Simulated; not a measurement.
# CrSrSe2Cd6, PBE +U: a self-consistent calculation at fixed positions

Program: an electronic-structure code (development build), plane waves with its own PAW datasets. The cell is a stack of two films. It was generated, and needn't be a real material.

## Input

Lengths are in Å, energies in eV and positions fractional. Keys for the starting density, mixing and convergence are left out.

```yaml
crystal:
  lattice:
    - [7.087152, -0.050307, 0.004561]
    - [0.98681, -3.660828, 0.123918]
    - [0.006432, -0.345788, 10.239585]
  atoms:
    - { symbol: Cr, position: [0.337655, 0.206886, 0.232785], spin: 3.0 }
    - { symbol: Sr, position: [0.88845, 0.925932, 0.046772] }
    - { symbol: Se, position: [0.102831, 0.836795, 0.32001] }
    - { symbol: Se, position: [0.584589, 0.598593, 0.141997] }
    - { symbol: Cd, position: [0.311698, 0.58377, 0.619053] }
    - { symbol: Cd, position: [0.46965, 0.52597, 0.941957] }
    - { symbol: Cd, position: [0.569728, 0.964337, 0.418896] }
    - { symbol: Cd, position: [0.718222, 0.897699, 0.731831] }
    - { symbol: Cd, position: [0.942373, 0.26477, 0.523076] }
    - { symbol: Cd, position: [0.095116, 0.18914, 0.836177] }
kpoints:
  mp_grid: { grid: [3, 5, 2], shift: [0.0, 0.5, 0.5] }
magnetization:
  spin_polarized: true
  magnetic_field: -234.31
scf:
  occupations: { method: fermi_dirac, width: 0.0162 }
hamiltonian:
  pseudopotentials: { kind: paw }
  xc: pbe
  hubbard:
    projectors: all-electron-ortho-atomic
    sites: [{ species: Cr, l: d, u_eff: 6.58 }]
total_charge: -1
basis:
  ecutwfc: 420
```

## Result

- Free energy: -67374.8778 eV per cell, -6737.4878 eV per atom (its zero depends on the PAW datasets)
- Energy extrapolated to zero smearing: -67374.8766 eV per cell
- Valence electrons: 177
- k-points at the start of the run: 15
- Spin: collinear
- Total spin moment of the cell: about -5.0 μB

Electrons near each atom are the smooth valence density's integral over a sphere (radii in Å: Cr 1.40, Sr 1.40, Se 1.40, Cd 1.40). The spheres may overlap, only waves up to 11 Å⁻¹ are summed, and the values aren't ionic charges. The spin moments are the program's own, from other spheres that don't overlap.

| Atom | Electrons | Spin moment, μB |
|---|---|---|
| Cr 1 | 13.18 | -3.95 |
| Sr 2 | 8.14 | -0.03 |
| Se 3 | 15.07 | 0.07 |
| Se 4 | 15.36 | 0.02 |
| Cd 5 | 18.63 | -0.01 |
| Cd 6 | 18.89 | 0.00 |
| Cd 7 | 18.74 | -0.01 |
| Cd 8 | 18.65 | -0.01 |
| Cd 9 | 18.65 | -0.01 |
| Cd 10 | 18.73 | -0.01 |

Eigenvalues of the Hubbard occupation matrices (spin up; spin down):

- Cr 1 3d: 0.02 0.02 0.02 0.04 0.08; 0.93 0.96 0.99 0.99 0.99

Long-wave Fourier components of the smooth valence density, as its integral over the cell times exp(-iG·r), in electrons:

| h k l | d, Å | Re | Im |
|---|---|---|---|
| 0 0 1 | 10.222 | -10.9 | 6.95 |
| 1 0 0 | 6.829 | -14.1 | -5.50 |
| 1 0 -1 | 5.723 | -8.63 | -11.6 |
| 1 0 1 | 5.636 | -18.1 | 13.3 |
| 0 0 2 | 5.111 | -2.84 | 6.01 |
| 1 0 -2 | 4.125 | -10.4 | 1.93 |
| 1 0 2 | 4.060 | 4.11 | 19.4 |
| 1 1 0 | 3.648 | 10.2 | -4.94 |
| 0 1 0 | 3.647 | 7.40 | 3.27 |
| 0 1 1 | 3.511 | -11.5 | -5.18 |
| 1 1 1 | 3.502 | 12.6 | -4.53 |
| 2 0 0 | 3.415 | 20.5 | -12.4 |
| 0 0 3 | 3.407 | -6.74 | 6.40 |
| 1 1 -1 | 3.374 | 12.9 | -9.59 |

This state isn't known to be the ground state.
